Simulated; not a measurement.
# Fe4Ag2O10, a composed functional: a self-consistent calculation at fixed positions

Program: an electronic-structure code (development build), plane waves with its own PAW datasets. The cell is a known structure type with other elements put in, at an estimated volume. It was generated, and needn't be a real material.

## Input

Lengths are in Å, energies in eV and positions fractional. Keys for the starting density, mixing and convergence are left out.

```yaml
crystal:
  lattice:
    - [0.0, 5.115532, 0.0]
    - [5.113344, -2.557766, 0.0]
    - [2.646987, 0.0, -6.682123]
  atoms:
    - { symbol: Fe, position: [0.631, 0.2594, 0.7804] }
    - { symbol: Fe, position: [0.3716, 0.7406, 0.7196] }
    - { symbol: Fe, position: [0.369, 0.7406, 0.2196] }
    - { symbol: Fe, position: [0.6284, 0.2594, 0.2804] }
    - { symbol: Ag, position: [0.0, 0.0, 0.0] }
    - { symbol: Ag, position: [0.0, 0.0, 0.5] }
    - { symbol: O, position: [0.029, 0.38, 0.344] }
    - { symbol: O, position: [0.649, 0.62, 0.156] }
    - { symbol: O, position: [0.971, 0.62, 0.656] }
    - { symbol: O, position: [0.351, 0.38, 0.844] }
    - { symbol: O, position: [0.261, 0.836, 0.944] }
    - { symbol: O, position: [0.425, 0.164, 0.556] }
    - { symbol: O, position: [0.739, 0.164, 0.056] }
    - { symbol: O, position: [0.575, 0.836, 0.444] }
    - { symbol: O, position: [0.805, 0.0, 0.75] }
    - { symbol: O, position: [0.195, 0.0, 0.25] }
kpoints:
  mp_grid: { grid: [4, 4, 3], shift: [0.0, 0.0, 0.5] }
magnetization:
  spin_polarized: false
scf:
  occupations: { method: fermi_dirac }
  lower_state_search: "off"
hamiltonian:
  pseudopotentials: { kind: paw }
  xc: { exchange: pbe, correlation: lda }
basis:
  ecutwfc: 420
```

## Result

- Free energy: -39058.3011 eV per cell, -2441.1438 eV per atom (its zero depends on the PAW datasets)
- Energy extrapolated to zero smearing: -39057.9950 eV per cell
- Valence electrons: 162
- k-points at the start of the run: 17
- Spin: not polarised

Electrons near each atom are the smooth valence density's integral over a sphere (radii in Å: Fe 1.40, Ag 1.40, O 0.95). The spheres may overlap, only waves up to 11 Å⁻¹ are summed, and the values aren't ionic charges.

| Atom | Electrons |
|---|---|
| Fe 1 | 16.01 |
| Fe 2 | 16.01 |
| Fe 3 | 16.01 |
| Fe 4 | 16.01 |
| Ag 5 | 18.62 |
| Ag 6 | 18.62 |
| O 7 | 5.62 |
| O 8 | 5.62 |
| O 9 | 5.62 |
| O 10 | 5.62 |
| O 11 | 5.63 |
| O 12 | 5.63 |
| O 13 | 5.63 |
| O 14 | 5.63 |
| O 15 | 5.63 |
| O 16 | 5.63 |

Long-wave Fourier components of the smooth valence density, as its integral over the cell times exp(-iG·r), in electrons:

| h k l | d, Å | Re | Im |
|---|---|---|---|
| 0 1 0 | 4.754 | 34.2 | 0.00 |
| 1 0 0 | 4.505 | -8.31 | 0.00 |
| 1 -1 0 | 4.505 | -8.31 | 0.00 |
| 1 0 1 | 4.080 | -0.55 | 0.00 |
| 1 -1 -1 | 4.080 | 0.55 | 0.00 |
| 1 0 -1 | 3.466 | -1.46 | 0.00 |
| 1 -1 1 | 3.466 | 1.46 | 0.00 |
| 0 1 2 | 3.381 | 52.0 | 0.00 |
| 0 0 2 | 3.341 | -19.6 | 0.00 |
| 1 0 2 | 2.940 | 41.2 | 0.00 |
| 1 -1 -2 | 2.940 | 41.2 | 0.00 |
| 1 1 1 | 2.824 | -1.66 | 0.00 |
| 1 -2 -1 | 2.824 | 1.66 | 0.00 |
| 1 1 0 | 2.694 | 50.2 | 0.00 |

This state isn't known to be the ground state.
